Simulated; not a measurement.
# N8, HSE06: a self-consistent calculation at fixed positions

Program: an electronic-structure code (development build), plane waves with its own PAW datasets. The cell is strained, with displaced atoms. It was generated, and needn't be a real material.

## Input

Lengths are in Å, energies in eV and positions fractional. Keys for the starting density, mixing and convergence are left out.

```yaml
crystal:
  lattice:
    - [5.43323995, 0.03843529, -0.10701108]
    - [0.03843529, 5.51510065, 0.00103687]
    - [-0.10701108, 0.00103687, 5.36918614]
  atoms:
    - { symbol: "N", position: [0.06892049, 0.04726272, 0.04283942] }
    - { symbol: "N", position: [0.44045277, 0.95549977, 0.57044202] }
    - { symbol: "N", position: [0.52360516, 0.45910602, 0.93021915] }
    - { symbol: "N", position: [0.94720556, 0.56341134, 0.43414494] }
    - { symbol: "N", position: [0.95327796, 0.96066492, 0.94407041] }
    - { symbol: "N", position: [0.55263331, 0.06808615, 0.4601608] }
    - { symbol: "N", position: [0.44095476, 0.56946068, 0.06920741] }
    - { symbol: "N", position: [0.04923219, 0.45648504, 0.54981887] }
kpoints:
  mp_grid: { grid: [2, 2, 2], shift: [0, 0, 0] }
magnetization:
  spin_polarized: false
scf:
  occupations: { method: fermi_dirac, width: 0.034 }
hamiltonian:
  pseudopotentials: { kind: paw }
  xc: hse06
total_charge: 2
basis:
  ecutwfc: 420
```

## Result

The hybrid ran on the mesh above. Its free energy and density were then corrected to a 4×3×4 mesh, by adding the change that a PBE run showed between the two meshes.

- Free energy: -3053.6020 eV per cell, -381.7002 eV per atom (its zero depends on the PAW datasets)
- Valence electrons: 38
- k-points at the start of the run: 8
- Spin: not polarised

Electrons near each atom are the smooth valence density's integral over a sphere (radii in Å: N 1.02). The spheres may overlap, only waves up to 11 Å⁻¹ are summed, and the values aren't ionic charges.

| Atom | Electrons |
|---|---|
| N 1 | 6.04 |
| N 2 | 5.48 |
| N 3 | 5.47 |
| N 4 | 5.77 |
| N 5 | 6.04 |
| N 6 | 5.47 |
| N 7 | 5.47 |
| N 8 | 5.77 |

Long-wave Fourier components of the smooth valence density, as its integral over the cell times exp(-iG·r), in electrons:

| h k l | d, Å | Re | Im |
|---|---|---|---|
| 0 1 0 | 5.515 | 0.19 | 0.42 |
| 1 0 0 | 5.430 | -0.08 | -1.54 |
| 0 0 1 | 5.366 | -0.08 | 0.70 |
| 1 1 0 | 3.897 | 0.26 | 0.27 |
| 1 0 -1 | 3.895 | -0.02 | -0.49 |
| 0 1 1 | 3.847 | 1.16 | 1.71 |
| 0 1 -1 | 3.844 | 0.12 | -0.58 |
| 1 -1 0 | 3.842 | 0.19 | -0.26 |
| 1 0 1 | 3.743 | 0.21 | -1.85 |
| 1 1 -1 | 3.196 | 21.9 | -1.22 |
| 1 -1 -1 | 3.167 | 22.1 | 1.42 |
| 1 1 1 | 3.112 | 21.5 | -0.97 |
| 1 -1 1 | 3.083 | 21.6 | 1.67 |
| 0 2 0 | 2.757 | 18.5 | -2.29 |

This state isn't known to be the ground state.
